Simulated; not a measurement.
# C3Mo2Ho2, a composed functional: a self-consistent calculation at fixed positions

Program: an electronic-structure code (development build), plane waves with its own PAW datasets. The cell is a slab in vacuum. It was generated, and needn't be a real material.

## Input

Lengths are in Å, energies in eV and positions fractional. Keys for the starting density, mixing and convergence are left out.

```yaml
crystal:
  lattice:
    - [3.349962, 0.0, 0.0]
    - [-1.619253, -9.599546, 0.0]
    - [0.0, 0.0, 19.71785691]
  atoms:
    - { symbol: C, position: [0.555378, 0.059809, 0.56891867] }
    - { symbol: C, position: [0.160774, 0.317901, 0.47734807] }
    - { symbol: C, position: [0.936982, 0.92894, 0.4342274] }
    - { symbol: Mo, position: [0.992948, 0.940604, 0.54817489] }
    - { symbol: Mo, position: [0.656561, 0.437882, 0.50568475] }
    - { symbol: Ho, position: [0.361083, 0.73242, 0.43108133] }
    - { symbol: Ho, position: [0.587787, 0.139696, 0.45025759] }
kpoints:
  mp_grid: { grid: [5, 2, 1], shift: [0.5, 0.0, 0.0] }
magnetization:
  spin_polarized: false
scf:
  occupations: { method: fermi_dirac }
  lower_state_search: "off"
hamiltonian:
  pseudopotentials: { kind: paw }
  xc:
    exchange: { pbe: { weight: 1.0, kappa: 0.78, mu: 0.1188 } }
    correlation: { pbe: { weight: 1.0, beta: 0.0423 } }
efield:
  axis: 3
  dipole_correction: true
basis:
  ecutwfc: 420
```

## Result

- Free energy: -32925.3314 eV per cell, -4703.6188 eV per atom (its zero depends on the PAW datasets)
- Energy extrapolated to zero smearing: -32924.5954 eV per cell
- Valence electrons: 82
- k-points at the start of the run: 6
- Spin: not polarised

Electrons near each atom are the smooth valence density's integral over a sphere (radii in Å: C 1.06, Mo 1.40, Ho 1.40). The spheres may overlap, only waves up to 11 Å⁻¹ are summed, and the values aren't ionic charges.

| Atom | Electrons |
|---|---|
| C 1 | 3.58 |
| C 2 | 3.70 |
| C 3 | 3.47 |
| Mo 4 | 12.62 |
| Mo 5 | 12.54 |
| Ho 6 | 18.93 |
| Ho 7 | 19.06 |

Long-wave Fourier components of the smooth valence density, as the integral over the cell of the density times exp(-iG·r), in electrons:

| h k l | d, Å | Re | Im |
|---|---|---|---|
| 0 0 1 | 19.718 | -76.6 | -10.9 |
| 0 0 2 | 9.859 | 61.8 | 19.4 |
| 0 1 0 | 9.600 | 16.1 | 0.89 |
| 0 1 1 | 8.631 | -11.2 | 0.87 |
| 0 1 -1 | 8.631 | -17.4 | -0.20 |
| 0 1 2 | 6.878 | 4.61 | -4.42 |
| 0 1 -2 | 6.878 | 14.4 | -2.78 |
| 0 0 3 | 6.573 | -41.3 | -24.0 |
| 0 1 3 | 5.423 | 1.77 | 8.51 |
| 0 1 -3 | 5.423 | -7.50 | 7.08 |
| 0 0 4 | 4.929 | 19.6 | 24.1 |
| 0 2 0 | 4.800 | -1.83 | -2.78 |
| 0 2 1 | 4.664 | -5.44 | 12.8 |
| 0 2 -1 | 4.664 | 7.47 | -8.63 |

This state isn't known to be the ground state. Spin polarisation was switched off, and a magnetic state may lie much lower.
